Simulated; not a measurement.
# InTlSe2, a composed functional: a self-consistent calculation at fixed positions

Program: an electronic-structure code (development build), plane waves with its own PAW datasets. The cell is a known structure type with other elements put in, at an estimated volume. It was generated, and needn't be a real material.

## Input

Lengths are in Å, energies in eV and positions fractional. Keys for the starting density, mixing and convergence are left out.

```yaml
crystal:
  lattice:
    - [0.0, -2.030339, 3.370588]
    - [0.971906, -1.782609, -3.370588]
    - [7.965346, 0.0, 0.0]
  atoms:
    - { symbol: In, position: [0.5, 0.0, 0.5] }
    - { symbol: Tl, position: [0.0, 0.0, 0.0] }
    - { symbol: Se, position: [0.77, 0.54, 0.69] }
    - { symbol: Se, position: [0.23, 0.46, 0.31] }
kpoints:
  mp_grid: { grid: [3, 3, 1], shift: [0, 0, 0] }
magnetization:
  spin_polarized: false
scf:
  occupations: { method: fermi_dirac, width: 0.1305 }
hamiltonian:
  pseudopotentials: { kind: paw }
  xc:
    exchange: pbe
    correlation: pbe
    exx: { coeff: 0.331, omega: 0.332 }
basis:
  ecutwfc: 420
```

## Result

The hybrid ran on the mesh above. Its free energy and density were then corrected to a 5×6×3 mesh, by adding the change that a PBE run showed between the two meshes.

- Free energy: -27995.8905 eV per cell, -6998.9726 eV per atom (its zero depends on the PAW datasets)
- Valence electrons: 58
- k-points at the start of the run: 4
- Spin: not polarised

Electrons near each atom are the smooth valence density's integral over a sphere (radii in Å: In 1.40, Tl 1.40, Se 1.40). The spheres may overlap, only waves up to 11 Å⁻¹ are summed, and the values aren't ionic charges.

| Atom | Electrons |
|---|---|
| In 1 | 11.44 |
| Tl 2 | 11.18 |
| Se 3 | 15.09 |
| Se 4 | 15.09 |

Long-wave Fourier components of the smooth valence density, as the integral over the cell of the density times exp(-iG·r), in electrons:

| h k l | d, Å | Re | Im |
|---|---|---|---|
| 0 0 1 | 7.635 | -11.2 | 0.00 |
| 0 0 2 | 3.817 | -0.74 | 0.00 |
| 0 1 1 | 3.371 | 2.46 | 0.00 |
| 1 -1 0 | 3.371 | 2.46 | 0.00 |
| 1 0 0 | 3.371 | 2.46 | 0.00 |
| 0 1 0 | 3.266 | -6.72 | 0.00 |
| 1 0 1 | 3.266 | -6.72 | 0.00 |
| 1 -1 -1 | 3.266 | -6.72 | 0.00 |
| 1 0 -1 | 2.928 | 33.0 | 0.00 |
| 1 -1 1 | 2.928 | 33.0 | 0.00 |
| 0 1 2 | 2.928 | 33.0 | 0.00 |
| 0 1 -1 | 2.734 | 11.4 | 0.00 |
| 1 0 2 | 2.734 | 11.4 | 0.00 |
| 1 -1 -2 | 2.734 | 11.4 | 0.00 |

This state isn't known to be the ground state.
